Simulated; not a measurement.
# La3Sn7Co2, r2SCAN with spin-orbit coupling: a self-consistent calculation at fixed positions

Program: an electronic-structure code (development build), plane waves with its own PAW datasets. The cell is strained, with displaced atoms. It was generated, and needn't be a real material.

## Input

Lengths are in Å, energies in eV and positions fractional. Keys for the starting density, mixing and convergence are left out.

```yaml
crystal:
  lattice:
    - [4.813963, 0.026434, -0.013219]
    - [2.327506, -13.141871, -0.138853]
    - [0.013248, -0.044081, -4.473388]
  atoms:
    - { symbol: La, position: [0.157864, 0.625529, 0.957764] }
    - { symbol: La, position: [0.803123, 0.364245, 0.991629] }
    - { symbol: Sn, position: [0.111566, 0.808098, 0.485308] }
    - { symbol: Sn, position: [0.899575, 0.186504, 0.565582] }
    - { symbol: La, position: [0.499495, 0.00869, 0.516103] }
    - { symbol: Sn, position: [0.034338, 0.996614, 0.999891] }
    - { symbol: Sn, position: [0.287096, 0.434546, 0.51232] }
    - { symbol: Sn, position: [0.727359, 0.560013, 0.458641] }
    - { symbol: Sn, position: [0.398344, 0.186418, 0.002686] }
    - { symbol: Sn, position: [0.591262, 0.823435, 0.047928] }
    - { symbol: Co, position: [0.314878, 0.260782, 0.498443] }
    - { symbol: Co, position: [0.611146, 0.736035, 0.521042] }
kpoints:
  mp_grid: { grid: [4, 2, 4], shift: [0.5, 0.0, 0.5] }
magnetization:
  noncollinear: true
  spin_orbit: true
scf:
  occupations: { method: methfessel_paxton, width: 0.0104 }
hamiltonian:
  pseudopotentials: { kind: paw_fr }
  xc: r2scan
basis:
  ecutwfc: 500
```

## Result

- Free energy: -71216.2763 eV per cell, -5934.6897 eV per atom (its zero depends on the PAW datasets)
- Energy extrapolated to zero smearing: -71216.2762 eV per cell
- Valence electrons: 165
- k-points at the start of the run: 16
- Spin: spinor wavefunctions, with every site's spin moment under 0.01 μB

Electrons near each atom are the smooth valence density's integral over a sphere (radii in Å: La 1.40, Sn 1.40, Co 1.39). The spheres may overlap, only waves up to 11 Å⁻¹ are summed, and the values aren't ionic charges.

| Atom | Electrons |
|---|---|
| La 1 | 8.20 |
| La 2 | 8.22 |
| Sn 3 | 12.37 |
| Sn 4 | 12.42 |
| La 5 | 8.29 |
| Sn 6 | 12.26 |
| Sn 7 | 12.50 |
| Sn 8 | 12.48 |
| Sn 9 | 12.46 |
| Sn 10 | 12.40 |
| Co 11 | 17.13 |
| Co 12 | 17.01 |

Long-wave Fourier components of the smooth valence density, as its integral over the cell times exp(-iG·r), in electrons:

| h k l | d, Å | Re | Im |
|---|---|---|---|
| 0 1 0 | 13.152 | 3.55 | -1.37 |
| 0 2 0 | 6.576 | -28.2 | -0.16 |
| 1 0 0 | 4.745 | -12.6 | -6.75 |
| 1 1 0 | 4.725 | -17.7 | -6.68 |
| 0 0 1 | 4.473 | -32.9 | 2.64 |
| 0 3 0 | 4.384 | -13.5 | 1.28 |
| 0 1 1 | 4.261 | 23.5 | -0.19 |
| 1 -1 0 | 4.240 | 25.1 | 1.39 |
| 0 1 -1 | 4.209 | 12.2 | -1.51 |
| 1 2 0 | 4.199 | 23.7 | 1.76 |
| 0 2 1 | 3.733 | 23.5 | -1.31 |
| 0 2 -1 | 3.664 | 14.0 | 4.02 |
| 1 -2 0 | 3.572 | 9.13 | 4.48 |
| 1 3 0 | 3.531 | 13.9 | 4.55 |

A later search on this cell and these settings reached a lower state, so the state above isn't the ground state.
